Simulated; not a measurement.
# TlPN3O6, PBE: a self-consistent calculation at fixed positions

Program: an electronic-structure code (development build), plane waves with its own PAW datasets. The cell is a crystal's, with a point defect. It was generated, and needn't be a real material.

## Input

Lengths are in Å, energies in eV and positions fractional. Keys for the starting density, mixing and convergence are left out.

```yaml
crystal:
  lattice:
    - [5.249297, 0.108599, -0.048121]
    - [0.108599, 5.233873, -0.000419]
    - [-0.048121, -0.000419, 5.197132]
  atoms:
    - { symbol: Tl, position: [0.98388, 0.002449, 0.003302] }
    - { symbol: P, position: [0.495455, 0.506876, 0.491208] }
    - { symbol: "N", position: [0.006398, 0.499735, 0.503795] }
    - { symbol: "N", position: [0.4986, 0.988734, 0.494828] }
    - { symbol: "N", position: [0.504832, 0.49585, 0.997066] }
    - { symbol: O, position: [0.001833, 0.245278, 0.49837] }
    - { symbol: O, position: [0.999878, 0.750833, 0.51087] }
    - { symbol: O, position: [0.497863, 0.999769, 0.236596] }
    - { symbol: O, position: [0.490975, 0.998588, 0.759759] }
    - { symbol: O, position: [0.236872, 0.510614, 0.000952] }
    - { symbol: O, position: [0.76787, 0.505368, 0.99433] }
kpoints:
  mp_grid: { grid: [4, 4, 4], shift: [0.0, 0.0, 0.0] }
magnetization:
  spin_polarized: false
scf:
  occupations: { method: fermi_dirac }
  lower_state_search: "off"
hamiltonian:
  pseudopotentials: { kind: paw }
  xc: pbe
basis:
  ecutwfc: 420
```

## Result

- Free energy: -16730.7886 eV per cell, -1520.9808 eV per atom (its zero depends on the PAW datasets)
- Energy extrapolated to zero smearing: -16730.6190 eV per cell
- Valence electrons: 69
- k-points at the start of the run: 36
- Spin: not polarised

Electrons near each atom are the smooth valence density's integral over a sphere (radii in Å: Tl 1.40, P 1.39, N 1.02, O 0.95). The spheres may overlap, only waves up to 11 Å⁻¹ are summed, and the values aren't ionic charges.

| Atom | Electrons |
|---|---|
| Tl 1 | 11.11 |
| P 2 | 3.89 |
| N 3 | 5.42 |
| N 4 | 5.25 |
| N 5 | 5.09 |
| O 6 | 5.67 |
| O 7 | 5.70 |
| O 8 | 5.66 |
| O 9 | 5.60 |
| O 10 | 5.56 |
| O 11 | 5.60 |

Long-wave Fourier components of the smooth valence density, as its integral over the cell times exp(-iG·r), in electrons:

| h k l | d, Å | Re | Im |
|---|---|---|---|
| 1 0 0 | 5.245 | 3.47 | 0.39 |
| 0 1 0 | 5.231 | 2.69 | 0.76 |
| 0 0 1 | 5.197 | 3.40 | 0.14 |
| 1 1 0 | 3.783 | -3.01 | 0.23 |
| 1 0 -1 | 3.726 | -2.20 | 0.83 |
| 0 1 1 | 3.687 | -2.33 | -0.57 |
| 0 1 -1 | 3.686 | -1.53 | 0.28 |
| 1 0 1 | 3.658 | -2.20 | 1.57 |
| 1 -1 0 | 3.629 | -3.36 | 0.99 |
| 1 1 -1 | 3.077 | 13.2 | 1.02 |
| 1 1 1 | 3.040 | 13.1 | 0.64 |
| 1 -1 -1 | 2.994 | 11.8 | 0.16 |
| 1 -1 1 | 2.957 | 13.1 | -0.16 |
| 2 0 0 | 2.623 | 22.7 | 1.57 |

This state isn't known to be the ground state.
